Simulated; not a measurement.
# Cs2Sm2Mn2Se6, r2SCAN: a self-consistent calculation at fixed positions

Program: an electronic-structure code (development build), plane waves with its own PAW datasets. The cell is a slab in vacuum. It was generated, and needn't be a real material.

## Input

Lengths are in Å, energies in eV and positions fractional. Keys for the starting density, mixing and convergence are left out.

```yaml
crystal:
  lattice:
    - [8.205112, 0.0, 0.0]
    - [-0.222843, -12.012955, 0.0]
    - [0.0, 0.0, 11.05216]
  atoms:
    - { symbol: Cs, position: [0.40865, 0.307722, 0.217338] }
    - { symbol: Cs, position: [0.391935, 0.835, 0.221454] }
    - { symbol: Sm, position: [0.883069, 0.089785, 0.236649] }
    - { symbol: Sm, position: [0.975328, 0.517239, 0.049732] }
    - { symbol: Mn, position: [0.957691, 0.363716, 0.328361] }
    - { symbol: Mn, position: [0.866324, 0.793072, 0.128831] }
    - { symbol: Se, position: [0.200801, 0.08176, 0.06301] }
    - { symbol: Se, position: [0.676602, 0.605729, 0.1477] }
    - { symbol: Se, position: [0.753562, 0.96015, 0.02961] }
    - { symbol: Se, position: [0.124126, 0.567117, 0.279038] }
    - { symbol: Se, position: [0.838198, 0.279597, 0.109927] }
    - { symbol: Se, position: [0.976483, 0.872748, 0.319154] }
kpoints:
  mp_grid: { grid: [3, 2, 1], shift: [0.0, 0.5, 0.0] }
magnetization:
  spin_polarized: false
scf:
  occupations: { method: fermi_dirac }
  lower_state_search: standard
hamiltonian:
  pseudopotentials: { kind: paw }
  xc: r2scan
basis:
  ecutwfc: 500
```

## Result

- Free energy: -68554.4865 eV per cell, -5712.8739 eV per atom (its zero depends on the PAW datasets)
- Energy extrapolated to zero smearing: -68554.1549 eV per cell
- Valence electrons: 176
- k-points at the start of the run: 3
- Spin: not polarised

Electrons near each atom are the smooth valence density's integral over a sphere (radii in Å: Cs 1.40, Sm 1.40, Mn 1.40, Se 1.40). The spheres may overlap, only waves up to 11 Å⁻¹ are summed, and the values aren't ionic charges.

| Atom | Electrons |
|---|---|
| Cs 1 | 6.67 |
| Cs 2 | 6.68 |
| Sm 3 | 13.65 |
| Sm 4 | 13.63 |
| Mn 5 | 13.79 |
| Mn 6 | 13.99 |
| Se 7 | 14.77 |
| Se 8 | 14.90 |
| Se 9 | 14.87 |
| Se 10 | 14.89 |
| Se 11 | 14.99 |
| Se 12 | 14.96 |

Long-wave Fourier components of the smooth valence density, as its integral over the cell times exp(-iG·r), in electrons:

| h k l | d, Å | Re | Im |
|---|---|---|---|
| 0 1 0 | 12.013 | 3.80 | 4.23 |
| 0 0 1 | 11.052 | 63.6 | -119 |
| 1 0 0 | 8.204 | 67.7 | 36.0 |
| 0 1 1 | 8.133 | 15.2 | 4.39 |
| 0 1 -1 | 8.133 | 5.71 | -4.81 |
| 1 -1 0 | 6.834 | 3.28 | 8.64 |
| 1 1 0 | 6.717 | -8.97 | 1.65 |
| 1 0 1 | 6.587 | 29.6 | -20.1 |
| 1 0 -1 | 6.587 | -10.1 | 73.4 |
| 0 2 0 | 6.006 | 16.5 | 4.75 |
| 1 -1 1 | 5.812 | 16.9 | -3.89 |
| 1 -1 -1 | 5.812 | 4.19 | -1.17 |
| 1 1 1 | 5.740 | -12.7 | -12.8 |
| 1 1 -1 | 5.740 | -18.3 | -6.64 |

This state isn't known to be the ground state.
